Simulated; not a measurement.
# Bi2O9PbNb2, a composed functional: a self-consistent calculation at fixed positions

Program: an electronic-structure code (development build), plane waves with its own PAW datasets. The cell is strained, with displaced atoms. It was generated, and needn't be a real material.

## Input

Lengths are in Å, energies in eV and positions fractional. Keys for the starting density, mixing and convergence are left out.

```yaml
crystal:
  lattice:
    - [-2.686772, 2.707307, 0.002996]
    - [2.703076, 0.030173, 12.651368]
    - [2.713924, 2.734405, 0.00417]
  atoms:
    - { symbol: Bi, position: [0.212003, 0.40347, 0.792698] }
    - { symbol: Bi, position: [0.801603, 0.596737, 0.210899] }
    - { symbol: O, position: [0.260153, 0.506313, 0.231203] }
    - { symbol: O, position: [0.495449, 0.007699, 0.46521] }
    - { symbol: Pb, position: [0.014297, 0.995522, 0.988771] }
    - { symbol: O, position: [0.073785, 0.176242, 0.415726] }
    - { symbol: O, position: [0.418121, 0.828972, 0.076191] }
    - { symbol: Nb, position: [0.393316, 0.828466, 0.600665] }
    - { symbol: Nb, position: [0.59194, 0.178911, 0.423201] }
    - { symbol: O, position: [0.32887, 0.644805, 0.68327] }
    - { symbol: O, position: [0.662332, 0.355129, 0.315528] }
    - { symbol: O, position: [0.917385, 0.820207, 0.564571] }
    - { symbol: O, position: [0.618601, 0.184049, 0.935185] }
    - { symbol: O, position: [0.768987, 0.492036, 0.761325] }
kpoints:
  mp_grid: { grid: [5, 2, 5], shift: [0.0, 0.0, 0.0] }
magnetization:
  spin_polarized: false
scf:
  occupations: { method: fermi_dirac }
  lower_state_search: "off"
hamiltonian:
  pseudopotentials: { kind: paw }
  xc: { exchange: { rpw86: 0.12, pbe: 0.88 }, correlation: pbe }
basis:
  ecutwfc: 420
```

## Result

- Free energy: -50958.2117 eV per cell, -3639.8723 eV per atom (its zero depends on the PAW datasets)
- Energy extrapolated to zero smearing: -50958.1798 eV per cell
- Valence electrons: 124
- k-points at the start of the run: 26
- Spin: not polarised

Electrons near each atom are the smooth valence density's integral over a sphere (radii in Å: Bi 1.40, O 0.95, Pb 1.40, Nb 1.40). The spheres may overlap, only waves up to 11 Å⁻¹ are summed, and the values aren't ionic charges.

| Atom | Electrons |
|---|---|
| Bi 1 | 12.68 |
| Bi 2 | 12.66 |
| O 3 | 5.70 |
| O 4 | 5.63 |
| Pb 5 | 11.79 |
| O 6 | 5.83 |
| O 7 | 5.81 |
| Nb 8 | 12.19 |
| Nb 9 | 12.17 |
| O 10 | 5.48 |
| O 11 | 5.52 |
| O 12 | 5.82 |
| O 13 | 5.80 |
| O 14 | 5.70 |

Long-wave Fourier components of the smooth valence density, as its integral over the cell times exp(-iG·r), in electrons:

| h k l | d, Å | Re | Im |
|---|---|---|---|
| 0 1 0 | 12.651 | -1.89 | -0.40 |
| 0 2 0 | 6.325 | 7.83 | 1.18 |
| 0 3 0 | 4.217 | -18.3 | 2.03 |
| 0 1 1 | 3.810 | -8.79 | 0.11 |
| 0 0 1 | 3.807 | -7.89 | -0.33 |
| 1 0 0 | 3.772 | -7.94 | -0.78 |
| 1 -1 0 | 3.771 | -9.70 | -1.95 |
| 0 2 1 | 3.507 | -0.60 | 0.97 |
| 0 1 -1 | 3.501 | -0.18 | 0.82 |
| 1 1 0 | 3.477 | 3.13 | 0.20 |
| 1 -2 0 | 3.473 | -1.70 | -1.07 |
| 0 4 0 | 3.163 | -8.07 | 0.93 |
| 0 3 1 | 3.068 | 25.1 | 1.05 |
| 0 2 -1 | 3.062 | 26.4 | 1.87 |

This state isn't known to be the ground state.
